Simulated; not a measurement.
# H8RhMo, PBE: a self-consistent calculation at fixed positions

Program: an electronic-structure code (development build), plane waves with its own PAW datasets. The cell is a crystal's, with a point defect. It was generated, and needn't be a real material.

## Input

Lengths are in Å, energies in eV and positions fractional. Keys for the starting density, mixing and convergence are left out.

```yaml
crystal:
  lattice:
    - [0.072819, -0.051618, 3.887867]
    - [3.308828, -3.216218, 2.03981]
    - [3.038619, 3.018828, -1.927598]
  atoms:
    - { symbol: H, position: [0.216116, 0.170987, 0.627975] }
    - { symbol: H, position: [0.361708, 0.412595, 0.165223] }
    - { symbol: H, position: [0.799864, 0.806681, 0.407104] }
    - { symbol: H, position: [0.604941, 0.594505, 0.822268] }
    - { symbol: H, position: [0.305376, 0.770841, 0.361368] }
    - { symbol: H, position: [0.059649, 0.63682, 0.759768] }
    - { symbol: H, position: [0.723804, 0.226996, 0.649258] }
    - { symbol: H, position: [0.933282, 0.354615, 0.23117] }
    - { symbol: Rh, position: [0.9987, 0.008943, 0.001546] }
    - { symbol: Mo, position: [0.770044, 0.520096, 0.515053] }
kpoints:
  mp_grid: { grid: [6, 4, 4], shift: [0.5, 0.0, 0.0] }
magnetization:
  spin_polarized: false
scf:
  occupations: { method: fermi_dirac }
  lower_state_search: "off"
hamiltonian:
  pseudopotentials: { kind: paw }
  xc: pbe
total_charge: 1
basis:
  ecutwfc: 420
```

## Result

- Free energy: -11484.9699 eV per cell, -1148.4970 eV per atom (its zero depends on the PAW datasets)
- Energy extrapolated to zero smearing: -11484.8952 eV per cell
- Valence electrons: 38
- k-points at the start of the run: 48
- Spin: not polarised

Electrons near each atom are the smooth valence density's integral over a sphere (radii in Å: H 0.66, Rh 1.40, Mo 1.40). The spheres may overlap, only waves up to 11 Å⁻¹ are summed, and the values aren't ionic charges.

| Atom | Electrons |
|---|---|
| H 1 | 0.55 |
| H 2 | 0.49 |
| H 3 | 0.64 |
| H 4 | 0.59 |
| H 5 | 0.71 |
| H 6 | 0.78 |
| H 7 | 0.64 |
| H 8 | 0.68 |
| Rh 9 | 15.69 |
| Mo 10 | 13.11 |

Long-wave Fourier components of the smooth valence density, as its integral over the cell times exp(-iG·r), in electrons:

| h k l | d, Å | Re | Im |
|---|---|---|---|
| 0 1 0 | 4.565 | 1.73 | 0.65 |
| 0 0 1 | 4.290 | 1.83 | 1.04 |
| 1 1 0 | 3.365 | 9.56 | -8.94 |
| 1 1 -1 | 3.325 | 13.0 | 7.87 |
| 1 0 -1 | 3.261 | 11.2 | -8.20 |
| 1 0 0 | 3.252 | 12.6 | 8.30 |
| 0 1 1 | 3.167 | 17.9 | -2.72 |
| 0 1 -1 | 3.086 | 17.4 | -1.01 |
| 1 2 0 | 2.370 | 9.69 | 4.21 |
| 1 2 -1 | 2.339 | 6.64 | -6.01 |
| 0 2 0 | 2.283 | 11.7 | -2.50 |
| 1 -1 -1 | 2.273 | 6.73 | 5.86 |
| 1 1 1 | 2.265 | 9.76 | 4.65 |
| 1 -1 0 | 2.255 | 7.86 | -4.75 |

This state isn't known to be the ground state.
